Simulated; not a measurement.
# Ce3Pd3Mg3, PBE: a self-consistent calculation at fixed positions

Program: an electronic-structure code (development build), plane waves with its own PAW datasets. The cell is strained, with displaced atoms. It was generated, and needn't be a real material.

## Input

Lengths are in Å, energies in eV and positions fractional. Keys for the starting density, mixing and convergence are left out.

```yaml
crystal:
  lattice:
    - [3.936252, 6.802507, -0.03088]
    - [-3.86931, 6.763858, 0.013231]
    - [-0.023591, -0.00545, 4.184062]
  atoms:
    - { symbol: Ce, position: [0.598245, 0.41179, 0.488122] }
    - { symbol: Ce, position: [0.38608, 0.025265, 0.480615] }
    - { symbol: Ce, position: [0.001195, 0.566193, 0.497162] }
    - { symbol: Pd, position: [0.017458, 0.990379, 0.493183] }
    - { symbol: Mg, position: [0.242487, 0.783011, 0.986733] }
    - { symbol: Mg, position: [0.788123, 0.9915, 0.023724] }
    - { symbol: Mg, position: [0.004669, 0.245766, 0.990406] }
    - { symbol: Pd, position: [0.344864, 0.318048, 0.014538] }
    - { symbol: Pd, position: [0.669784, 0.620568, 0.959795] }
kpoints:
  mp_grid: { grid: [3, 3, 4], shift: [0.5, 0.5, 0.0] }
magnetization:
  spin_polarized: false
scf:
  occupations: { method: fermi_dirac }
  lower_state_search: "off"
hamiltonian:
  pseudopotentials: { kind: paw }
  xc: pbe
basis:
  ecutwfc: 420
```

## Result

- Free energy: -46421.3072 eV per cell, -5157.9230 eV per atom (its zero depends on the PAW datasets)
- Energy extrapolated to zero smearing: -46420.8929 eV per cell
- Valence electrons: 120
- k-points at the start of the run: 19
- Spin: not polarised

Electrons near each atom are the smooth valence density's integral over a sphere (radii in Å: Ce 1.40, Pd 1.40, Mg 1.40). The spheres may overlap, only waves up to 11 Å⁻¹ are summed, and the values aren't ionic charges.

| Atom | Electrons |
|---|---|
| Ce 1 | 9.30 |
| Ce 2 | 9.30 |
| Ce 3 | 9.27 |
| Pd 4 | 17.31 |
| Mg 5 | 9.01 |
| Mg 6 | 8.94 |
| Mg 7 | 9.07 |
| Pd 8 | 17.24 |
| Pd 9 | 17.27 |

Long-wave Fourier components of the smooth valence density, as its integral over the cell times exp(-iG·r), in electrons:

| h k l | d, Å | Re | Im |
|---|---|---|---|
| 1 0 0 | 6.794 | 5.42 | -2.38 |
| 1 1 0 | 6.783 | 7.08 | -6.10 |
| 0 1 0 | 6.737 | 1.39 | -5.13 |
| 0 0 1 | 4.184 | 17.0 | 0.11 |
| 2 1 0 | 3.929 | 23.4 | 1.20 |
| 1 -1 0 | 3.902 | 27.8 | -9.04 |
| 1 2 0 | 3.896 | 27.8 | 13.8 |
| 1 0 -1 | 3.580 | -11.2 | 2.21 |
| 0 1 1 | 3.568 | -17.7 | -5.82 |
| 1 1 -1 | 3.565 | -15.4 | -0.80 |
| 1 1 1 | 3.557 | -4.33 | -0.98 |
| 1 0 1 | 3.545 | -15.9 | 1.26 |
| 0 1 -1 | 3.541 | -10.2 | 1.55 |
| 2 0 0 | 3.397 | 2.39 | 0.73 |

This state isn't known to be the ground state.
